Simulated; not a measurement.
# Dy2O2Hg, r2SCAN: a self-consistent calculation at fixed positions

Program: an electronic-structure code (development build), plane waves with its own PAW datasets. The cell is a known structure type with other elements put in, at an estimated volume. It was generated, and needn't be a real material.

## Input

Lengths are in Å, energies in eV and positions fractional. Keys for the starting density, mixing and convergence are left out.

```yaml
crystal:
  lattice:
    - [0.0, 3.585785, 0.0]
    - [3.585785, 0.0, 0.0]
    - [1.792893, 1.792893, -6.98666]
  atoms:
    - { symbol: Dy, position: [0.325, 0.325, 0.35] }
    - { symbol: Dy, position: [0.675, 0.675, 0.65] }
    - { symbol: O, position: [0.148, 0.148, 0.704] }
    - { symbol: O, position: [0.852, 0.852, 0.296] }
    - { symbol: Hg, position: [0.0, 0.0, 0.0] }
kpoints:
  mp_grid: { grid: [5, 5, 3], shift: [0.0, 0.0, 0.0] }
magnetization:
  spin_polarized: false
scf:
  occupations: { method: gaussian, width: 0.0155 }
  lower_state_search: standard
hamiltonian:
  pseudopotentials: { kind: paw }
  xc: r2scan
basis:
  ecutwfc: 500
```

## Result

- Free energy: -36194.8651 eV per cell, -7238.9730 eV per atom (its zero depends on the PAW datasets)
- Energy extrapolated to zero smearing: -36194.8637 eV per cell
- Valence electrons: 72
- k-points at the start of the run: 38 (the crystal's symmetry wasn't imposed)
- Spin: not polarised

Electrons near each atom are the smooth valence density's integral over a sphere (radii in Å: Dy 1.40, O 0.95, Hg 1.40). The spheres may overlap, only waves up to 11 Å⁻¹ are summed, and the values aren't ionic charges.

| Atom | Electrons |
|---|---|
| Dy 1 | 17.91 |
| Dy 2 | 17.91 |
| O 3 | 5.67 |
| O 4 | 5.67 |
| Hg 5 | 18.72 |

Long-wave Fourier components of the smooth valence density, as its integral over the cell times exp(-iG·r), in electrons:

| h k l | d, Å | Re | Im |
|---|---|---|---|
| 0 0 1 | 6.987 | -6.23 | 0.00 |
| 0 0 2 | 3.493 | -2.46 | 0.00 |
| 0 1 1 | 3.473 | 7.04 | 0.00 |
| 1 0 1 | 3.473 | 7.10 | 0.00 |
| 0 1 0 | 3.473 | 7.04 | 0.00 |
| 1 0 0 | 3.473 | 6.99 | 0.00 |
| 0 1 2 | 2.841 | 27.8 | 0.00 |
| 1 0 2 | 2.841 | 27.8 | 0.00 |
| 0 1 -1 | 2.841 | 27.8 | 0.00 |
| 1 0 -1 | 2.841 | 27.8 | 0.00 |
| 1 -1 0 | 2.535 | 40.7 | 0.00 |
| 1 1 1 | 2.535 | 40.7 | 0.00 |
| 1 1 2 | 2.383 | -4.63 | 0.00 |
| 1 -1 1 | 2.383 | -4.63 | 0.00 |

This state isn't known to be the ground state.
